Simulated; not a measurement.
# HoH2, PBE0: a self-consistent calculation at fixed positions

Program: an electronic-structure code (development build), plane waves with its own PAW datasets. The cell is a known structure type with other elements put in, at an estimated volume. It was generated, and needn't be a real material.

## Input

Lengths are in Å, energies in eV and positions fractional. Keys for the starting density, mixing and convergence are left out.

```yaml
crystal:
  lattice:
    - [-1.950302, 1.950302, 2.392688]
    - [1.950302, -1.950302, 2.392688]
    - [1.950302, 1.950302, -2.392688]
  atoms:
    - { symbol: Ho, position: [0.0, 0.0, 0.0] }
    - { symbol: H, position: [0.75, 0.25, 0.5] }
    - { symbol: H, position: [0.25, 0.75, 0.5] }
kpoints:
  mp_grid: { grid: [4, 4, 4], shift: [0, 0, 0] }
magnetization:
  spin_polarized: false
scf:
  occupations: { method: gaussian, width: 0.1355 }
hamiltonian:
  pseudopotentials: { kind: paw }
  xc: pbe0
basis:
  ecutwfc: 420
```

## Result

The hybrid ran on the mesh above. Its free energy and density were then corrected to a 6×6×6 mesh, by adding the change that a PBE run showed between the two meshes.

- Free energy: -11346.7642 eV per cell, -3782.2547 eV per atom (its zero depends on the PAW datasets)
- Valence electrons: 23
- Spin: not polarised

Electrons near each atom are the smooth valence density's integral over a sphere (radii in Å: Ho 1.40, H 0.66). The spheres may overlap, only waves up to 11 Å⁻¹ are summed, and the values aren't ionic charges.

| Atom | Electrons |
|---|---|
| Ho 1 | 18.78 |
| H 2 | 0.69 |
| H 3 | 0.69 |

Long-wave Fourier components of the smooth valence density, as the integral over the cell of the density times exp(-iG·r), in electrons:

| h k l | d, Å | Re | Im |
|---|---|---|---|
| 0 1 0 | 3.023 | 13.5 | 0.00 |
| 0 1 -1 | 3.023 | 13.5 | 0.00 |
| 1 0 0 | 3.023 | 13.5 | 0.00 |
| 1 0 -1 | 3.023 | 13.5 | 0.00 |
| 0 0 1 | 2.758 | 11.3 | 0.00 |
| 1 -1 0 | 2.758 | 11.3 | 0.00 |
| 1 1 -1 | 2.393 | 10.1 | 0.00 |
| 1 -1 1 | 1.950 | 9.99 | 0.00 |
| 1 -1 -1 | 1.950 | 10.0 | 0.00 |
| 0 2 -1 | 1.807 | 9.00 | 0.00 |
| 1 1 0 | 1.807 | 9.01 | 0.00 |
| 1 1 -2 | 1.807 | 9.00 | 0.00 |
| 2 0 -1 | 1.807 | 9.01 | 0.00 |
| 0 1 1 | 1.639 | 7.02 | 0.00 |

A later search on this cell and these settings reached a lower state, so the state above isn't the ground state. Spin polarisation was switched off, and a magnetic state may lie much lower.
